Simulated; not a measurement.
# Pb2Yb2, PBE: a self-consistent calculation at fixed positions

Program: an electronic-structure code (development build), plane waves with its own PAW datasets. The cell is strained, with displaced atoms. It was generated, and needn't be a real material.

## Input

Lengths are in Å, energies in eV and positions fractional. Keys for the starting density, mixing and convergence are left out.

```yaml
crystal:
  lattice:
    - [5.182443, 0.074216, -0.255618]
    - [0.074216, 5.062694, 0.04917]
    - [-0.223346, 0.042962, 4.53502]
  atoms:
    - { symbol: Pb, position: [0.013418, 0.063674, 0.980105] }
    - { symbol: Pb, position: [0.550856, 0.491258, 0.996432] }
    - { symbol: Yb, position: [0.9993, 0.450913, 0.510828] }
    - { symbol: Yb, position: [0.473421, 0.97492, 0.484369] }
kpoints:
  mp_grid: { grid: [4, 4, 4], shift: [0.5, 0.0, 0.5] }
magnetization:
  spin_polarized: false
scf:
  occupations: { method: fermi_dirac }
  lower_state_search: "off"
hamiltonian:
  pseudopotentials: { kind: paw }
  xc: pbe
basis:
  ecutwfc: 420
```

## Result

- Free energy: -51404.2093 eV per cell, -12851.0523 eV per atom (its zero depends on the PAW datasets)
- Energy extrapolated to zero smearing: -51404.1231 eV per cell
- Valence electrons: 76
- k-points at the start of the run: 32
- Spin: not polarised

Electrons near each atom are the smooth valence density's integral over a sphere (radii in Å: Pb 1.40, Yb 1.40). The spheres may overlap, only waves up to 11 Å⁻¹ are summed, and the values aren't ionic charges.

| Atom | Electrons |
|---|---|
| Pb 1 | 12.17 |
| Pb 2 | 12.12 |
| Yb 3 | 22.08 |
| Yb 4 | 22.01 |

Long-wave Fourier components of the smooth valence density, as its integral over the cell times exp(-iG·r), in electrons:

| h k l | d, Å | Re | Im |
|---|---|---|---|
| 1 0 0 | 5.162 | 0.83 | -0.78 |
| 0 1 0 | 5.060 | -0.15 | -7.92 |
| 0 0 1 | 4.518 | -18.7 | 0.94 |
| 1 1 0 | 3.670 | -17.8 | -18.1 |
| 1 0 -1 | 3.579 | 0.33 | 1.05 |
| 1 -1 0 | 3.560 | -18.4 | 4.73 |
| 0 1 1 | 3.406 | -0.24 | -3.16 |
| 0 1 -1 | 3.335 | -2.33 | 1.00 |
| 1 0 1 | 3.244 | -0.20 | 8.26 |
| 1 1 -1 | 2.928 | 43.8 | 3.46 |
| 1 -1 -1 | 2.916 | 45.6 | -6.64 |
| 1 1 1 | 2.775 | 42.5 | 6.21 |
| 1 -1 1 | 2.689 | 41.6 | -3.40 |
| 2 0 0 | 2.581 | 40.3 | 0.23 |

This state isn't known to be the ground state.
